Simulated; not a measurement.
# Se2Pd2, r2SCAN: a self-consistent calculation at fixed positions

Program: an electronic-structure code (development build), plane waves with its own PAW datasets. The cell is a known structure type with other elements put in, at an estimated volume. It was generated, and needn't be a real material.

## Input

Lengths are in Å, energies in eV and positions fractional. Keys for the starting density, mixing and convergence are left out.

```yaml
crystal:
  lattice:
    - [3.946594, 0.0, 0.0]
    - [-1.973297, 3.417854, 0.0]
    - [0.0, 0.0, 5.41545]
  atoms:
    - { symbol: Se, position: [0.3333, 0.6667, 0.25] }
    - { symbol: Se, position: [0.6666, 0.3333, 0.75] }
    - { symbol: Pd, position: [0.0, 0.0, 0.0] }
    - { symbol: Pd, position: [0.0, 0.0, 0.5] }
kpoints:
  mp_grid: { grid: [5, 5, 4], shift: [0.0, 0.0, 0.0] }
magnetization:
  spin_polarized: false
scf:
  occupations: { method: gaussian, width: 0.0727 }
  lower_state_search: "off"
hamiltonian:
  pseudopotentials: { kind: paw }
  xc: r2scan
basis:
  ecutwfc: 500
```

## Result

- Free energy: -24928.7960 eV per cell, -6232.1990 eV per atom (its zero depends on the PAW datasets)
- Energy extrapolated to zero smearing: -24928.7912 eV per cell
- Valence electrons: 68
- k-points at the start of the run: 27
- Spin: not polarised

Electrons near each atom are the smooth valence density's integral over a sphere (radii in Å: Se 1.40, Pd 1.40). The spheres may overlap, only waves up to 11 Å⁻¹ are summed, and the values aren't ionic charges.

| Atom | Electrons |
|---|---|
| Se 1 | 15.03 |
| Se 2 | 15.03 |
| Pd 3 | 17.35 |
| Pd 4 | 17.35 |

Long-wave Fourier components of the smooth valence density, as the integral over the cell of the density times exp(-iG·r), in electrons:

| h k l | d, Å | Re | Im |
|---|---|---|---|
| 0 1 0 | 3.418 | 13.8 | 0.00 |
| 1 0 0 | 3.418 | 13.8 | 0.00 |
| 1 -1 0 | 3.418 | 13.8 | 0.00 |
| 0 1 1 | 2.890 | 18.3 | 0.00 |
| 0 1 -1 | 2.890 | -18.3 | 0.00 |
| 1 0 1 | 2.890 | -18.3 | -0.01 |
| 1 0 -1 | 2.890 | 18.3 | 0.01 |
| 1 -1 1 | 2.890 | 18.3 | 0.01 |
| 1 -1 -1 | 2.890 | -18.3 | -0.01 |
| 0 0 2 | 2.708 | 1.18 | 0.00 |
| 0 1 2 | 2.122 | 24.4 | 0.00 |
| 0 1 -2 | 2.122 | 24.4 | 0.00 |
| 1 0 2 | 2.122 | 24.4 | 0.00 |
| 1 0 -2 | 2.122 | 24.4 | 0.00 |

This state isn't known to be the ground state.
